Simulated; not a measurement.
# Pd4As4S4, PBEsol: a self-consistent calculation at fixed positions

Program: an electronic-structure code (development build), plane waves with its own PAW datasets. The cell is a slab in vacuum. It was generated, and needn't be a real material.

## Input

Lengths are in Å, energies in eV and positions fractional. Keys for the starting density, mixing and convergence are left out.

```yaml
crystal:
  lattice:
    - [5.951179, 0.0, 0.0]
    - [0.0228, -5.921431, 0.0]
    - [0.0, 0.0, 22.93771754]
  atoms:
    - { symbol: Pd, position: [0.9942, 0.99722, 0.56295168] }
    - { symbol: Pd, position: [0.492487, 0.997111, 0.43383986] }
    - { symbol: Pd, position: [0.001254, 0.505872, 0.43676328] }
    - { symbol: Pd, position: [0.484974, 0.493056, 0.56355171] }
    - { symbol: As, position: [0.613465, 0.614534, 0.46340085] }
    - { symbol: As, position: [0.101044, 0.384365, 0.53428761] }
    - { symbol: As, position: [0.385201, 0.884169, 0.59461339] }
    - { symbol: As, position: [0.879723, 0.116013, 0.40538661] }
    - { symbol: S, position: [0.393388, 0.386708, 0.40962485] }
    - { symbol: S, position: [0.8783, 0.608942, 0.59363725] }
    - { symbol: S, position: [0.61001, 0.103844, 0.53809859] }
    - { symbol: S, position: [0.106432, 0.885294, 0.46201493] }
kpoints:
  mp_grid: { grid: [3, 3, 1], shift: [0.5, 0.5, 0.0] }
magnetization:
  spin_polarized: false
scf:
  occupations: { method: fermi_dirac }
hamiltonian:
  pseudopotentials: { kind: paw }
  xc: pbesol
basis:
  ecutwfc: 420
efield:
  axis: 3
  dipole_correction: true
```

## Result

- Free energy: -50420.0329 eV per cell, -4201.6694 eV per atom (its zero depends on the PAW datasets)
- Energy extrapolated to zero smearing: -50419.9082 eV per cell
- Valence electrons: 156
- k-points at the start of the run: 5
- Spin: not polarised

Electrons near each atom are the smooth valence density's integral over a sphere (radii in Å: Pd 1.40, As 1.40, S 1.32). The spheres may overlap, only waves up to 11 Å⁻¹ are summed, and the values aren't ionic charges.

| Atom | Electrons |
|---|---|
| Pd 1 | 17.36 |
| Pd 2 | 17.35 |
| Pd 3 | 17.44 |
| Pd 4 | 17.36 |
| As 5 | 14.15 |
| As 6 | 14.15 |
| As 7 | 13.98 |
| As 8 | 13.95 |
| S 9 | 5.32 |
| S 10 | 5.24 |
| S 11 | 5.35 |
| S 12 | 5.37 |

Long-wave Fourier components of the smooth valence density, as the integral over the cell of the density times exp(-iG·r), in electrons:

| h k l | d, Å | Re | Im |
|---|---|---|---|
| 0 0 1 | 22.938 | -141 | -0.40 |
| 0 0 2 | 11.469 | 99.8 | 0.71 |
| 0 0 3 | 7.646 | -45.9 | -0.82 |
| 1 0 0 | 5.951 | 0.17 | -0.22 |
| 0 1 0 | 5.921 | -0.04 | 0.53 |
| 1 0 1 | 5.760 | 8.30 | -3.61 |
| 1 0 -1 | 5.760 | -9.07 | 4.16 |
| 0 0 4 | 5.734 | -5.68 | 0.66 |
| 0 1 1 | 5.734 | -5.36 | -0.67 |
| 0 1 -1 | 5.734 | 9.41 | -0.21 |
| 1 0 2 | 5.282 | -13.9 | 5.15 |
| 1 0 -2 | 5.282 | 15.8 | -5.92 |
| 0 1 2 | 5.261 | 3.28 | 0.44 |
| 0 1 -2 | 5.261 | -17.5 | -0.03 |

This state isn't known to be the ground state.
